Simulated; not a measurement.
# IrMn3N, a composed functional: a self-consistent calculation at fixed positions

Program: an electronic-structure code (development build), plane waves with its own PAW datasets. The cell matches entry 1009040 of the Crystallography Open Database, at 1.038 times its volume per atom.

## Input

Lengths are in Å, energies in eV and positions fractional. Keys for the starting density, mixing and convergence are left out.

```yaml
crystal:
  lattice:
    - [3.96149386, 0.0, 0.0]
    - [0.0, 3.96149386, 0.0]
    - [0.0, 0.0, 3.96149386]
  atoms:
    - { symbol: Ir, position: [0.0, 0.0, 0.0] }
    - { symbol: Mn, position: [0.0, 0.5, 0.5] }
    - { symbol: Mn, position: [0.5, 0.0, 0.5] }
    - { symbol: Mn, position: [0.5, 0.5, 0.0] }
    - { symbol: "N", position: [0.5, 0.5, 0.5] }
kpoints:
  mp_grid: { grid: [3, 3, 3], shift: [0, 0, 0] }
magnetization:
  spin_polarized: false
scf:
  occupations: { method: fermi_dirac, width: 0.0122 }
hamiltonian:
  pseudopotentials: { kind: paw }
  xc:
    exchange: pbe
    correlation: pbe
    exx: [{ coeff: 0.277, omega: 0.532 }, { coeff: 0.103 }]
basis:
  ecutwfc: 420
```

## Result

The hybrid ran on the mesh above. Its free energy and density were then corrected to a 5×5×5 mesh, by adding the change that a PBE run showed between the two meshes.

- Free energy: -24006.8024 eV per cell, -4801.3605 eV per atom (its zero depends on the PAW datasets)
- Valence electrons: 67
- k-points at the start of the run: 4
- Spin: not polarised

Electrons near each atom are the smooth valence density's integral over a sphere (radii in Å: Ir 1.40, Mn 1.40, N 1.02). The spheres may overlap, only waves up to 11 Å⁻¹ are summed, and the values aren't ionic charges.

| Atom | Electrons |
|---|---|
| Ir 1 | 15.85 |
| Mn 2 | 14.81 |
| Mn 3 | 14.81 |
| Mn 4 | 14.81 |
| N 5 | 5.08 |

Long-wave Fourier components of the smooth valence density, as its integral over the cell times exp(-iG·r), in electrons:

| h k l | d, Å | Re | Im |
|---|---|---|---|
| 0 0 1 | 3.962 | -3.41 | 0.00 |
| 0 1 0 | 3.962 | -3.41 | 0.00 |
| 1 0 0 | 3.962 | -3.41 | 0.00 |
| 0 1 1 | 2.801 | 2.38 | 0.00 |
| 0 1 -1 | 2.801 | 2.38 | 0.00 |
| 1 0 1 | 2.801 | 2.38 | 0.00 |
| 1 0 -1 | 2.801 | 2.38 | 0.00 |
| 1 1 0 | 2.801 | 2.38 | 0.00 |
| 1 -1 0 | 2.801 | 2.38 | 0.00 |
| 1 1 1 | 2.287 | 29.8 | 0.00 |
| 1 1 -1 | 2.287 | 29.8 | 0.00 |
| 1 -1 1 | 2.287 | 29.8 | 0.00 |
| 1 -1 -1 | 2.287 | 29.8 | 0.00 |
| 0 0 2 | 1.981 | 29.7 | 0.00 |

This state isn't known to be the ground state.
